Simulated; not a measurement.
# LiRhF6, r2SCAN with spin-orbit coupling: a self-consistent calculation at fixed positions

Program: an electronic-structure code (development build), plane waves with its own PAW datasets. The cell is strained, with displaced atoms. It was generated, and needn't be a real material.

## Input

Lengths are in Å, energies in eV and positions fractional. Keys for the starting density, mixing and convergence are left out.

```yaml
crystal:
  lattice:
    - [2.451954, 4.261966, -0.005804]
    - [-2.441967, 4.2562, -0.014298]
    - [0.004318, -2.849838, 4.453679]
  atoms:
    - { symbol: Li, position: [0.507213, 0.491235, 0.510254] }
    - { symbol: Rh, position: [0.004118, 0.990137, 0.993774], spin: 1, spin_axis: [0.00082, -0.53898, 0.84232] }
    - { symbol: F, position: [0.231964, 0.89901, 0.77417] }
    - { symbol: F, position: [0.635191, 0.241285, 0.762837] }
    - { symbol: F, position: [0.877786, 0.647411, 0.753118] }
    - { symbol: F, position: [0.771271, 0.111308, 0.238839] }
    - { symbol: F, position: [0.357939, 0.773381, 0.22994] }
    - { symbol: F, position: [0.127488, 0.377469, 0.255666] }
kpoints:
  mp_grid: { grid: [5, 5, 4], shift: [0.0, 0.5, 0.5] }
magnetization:
  noncollinear: true
  spin_orbit: true
scf:
  occupations: { method: fermi_dirac }
hamiltonian:
  pseudopotentials: { kind: paw_fr }
  xc: r2scan
basis:
  ecutwfc: 500
```

## Result

- Free energy: -11469.9094 eV per cell, -1433.7387 eV per atom (its zero depends on the PAW datasets)
- Energy extrapolated to zero smearing: -11469.8506 eV per cell
- Valence electrons: 62
- k-points at the start of the run: 100
- Spin: spinor wavefunctions
- Total spin moment of the cell: about (0.0, -1.1, 1.7) μB

Electrons near each atom are the smooth valence density's integral over a sphere (radii in Å: Li 1.40, Rh 1.40, F 0.96). The spheres may overlap, only waves up to 11 Å⁻¹ are summed, and the values aren't ionic charges. The spin moments are the program's own, under a smooth weight round each atom that overlaps its neighbours', so an atom can show some of a neighbour's spin and they needn't add up to the total.

| Atom | Electrons | Spin moment (x, y, z), μB |
|---|---|---|
| Li 1 | 3.62 | 0.00, -0.01, 0.02 |
| Rh 2 | 18.22 | 0.00, -0.61, 0.96 |
| F 3 | 6.81 | 0.00, -0.15, 0.24 |
| F 4 | 6.76 | 0.00, -0.11, 0.17 |
| F 5 | 6.79 | 0.00, -0.11, 0.18 |
| F 6 | 6.76 | 0.00, -0.13, 0.20 |
| F 7 | 6.79 | 0.00, -0.14, 0.23 |
| F 8 | 6.71 | 0.00, -0.07, 0.10 |

Long-wave Fourier components of the smooth valence density, as the integral over the cell of the density times exp(-iG·r), in electrons:

| h k l | d, Å | Re | Im |
|---|---|---|---|
| 0 0 1 | 4.447 | 13.4 | 0.56 |
| 1 1 -1 | 4.063 | 13.3 | -0.76 |
| 1 0 0 | 4.048 | 12.6 | -0.55 |
| 0 1 0 | 4.034 | 13.0 | 0.82 |
| 0 1 -1 | 3.586 | 19.2 | 0.91 |
| 1 1 0 | 3.582 | 18.3 | 1.05 |
| 1 0 -1 | 3.582 | 18.6 | -0.93 |
| 1 1 -2 | 2.632 | 7.04 | -0.52 |
| 1 0 1 | 2.624 | 5.40 | -0.65 |
| 0 1 1 | 2.614 | 8.07 | 1.88 |
| 2 1 -1 | 2.458 | -4.51 | 0.44 |
| 1 2 -1 | 2.453 | -2.48 | 2.33 |
| 1 -1 0 | 2.447 | -2.07 | -1.54 |
| 0 1 -2 | 2.264 | 3.75 | -0.58 |

This state isn't known to be the ground state.
